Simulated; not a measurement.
# LaH2, r2SCAN: a self-consistent calculation at fixed positions

Program: an electronic-structure code (development build), plane waves with its own PAW datasets. The cell is a known structure type with other elements put in, at an estimated volume. It was generated, and needn't be a real material.

## Input

Lengths are in Å, energies in eV and positions fractional. Keys for the starting density, mixing and convergence are left out.

```yaml
crystal:
  lattice:
    - [0.0, 2.818842, 2.818842]
    - [2.818842, 0.0, 2.818842]
    - [2.818842, 2.818842, 0.0]
  atoms:
    - { symbol: La, position: [0.0, 0.0, 0.0] }
    - { symbol: H, position: [0.25, 0.25, 0.25] }
    - { symbol: H, position: [0.75, 0.75, 0.75] }
kpoints:
  mp_grid: { grid: [6, 6, 6], shift: [0.0, 0.0, 0.0] }
magnetization:
  spin_polarized: false
scf:
  occupations: { method: fermi_dirac }
  lower_state_search: "off"
hamiltonian:
  pseudopotentials: { kind: paw }
  xc: r2scan
basis:
  ecutwfc: 500
```

## Result

- Free energy: -6298.7966 eV per cell, -2099.5989 eV per atom (its zero depends on the PAW datasets)
- Energy extrapolated to zero smearing: -6298.7860 eV per cell
- Valence electrons: 13
- k-points at the start of the run: 16
- Spin: not polarised

Electrons near each atom are the smooth valence density's integral over a sphere (radii in Å: La 1.40, H 0.66). The spheres may overlap, only waves up to 11 Å⁻¹ are summed, and the values aren't ionic charges.

| Atom | Electrons |
|---|---|
| La 1 | 8.15 |
| H 2 | 0.68 |
| H 3 | 0.68 |

Long-wave Fourier components of the smooth valence density, as its integral over the cell times exp(-iG·r), in electrons:

| h k l | d, Å | Re | Im |
|---|---|---|---|
| 0 0 1 | 3.255 | 4.49 | 0.00 |
| 0 1 0 | 3.255 | 4.49 | 0.00 |
| 1 0 0 | 3.255 | 4.49 | 0.00 |
| 1 1 1 | 3.255 | 4.49 | 0.00 |
| 0 1 1 | 2.819 | 2.10 | 0.00 |
| 1 0 1 | 2.819 | 2.10 | 0.00 |
| 1 1 0 | 2.819 | 2.10 | 0.00 |
| 0 1 -1 | 1.993 | 2.42 | 0.00 |
| 1 0 -1 | 1.993 | 2.42 | 0.00 |
| 1 1 2 | 1.993 | 2.42 | 0.00 |
| 1 -1 0 | 1.993 | 2.42 | 0.00 |
| 1 2 1 | 1.993 | 2.42 | 0.00 |
| 2 1 1 | 1.993 | 2.42 | 0.00 |
| 0 1 2 | 1.700 | 0.59 | 0.00 |

This state isn't known to be the ground state.
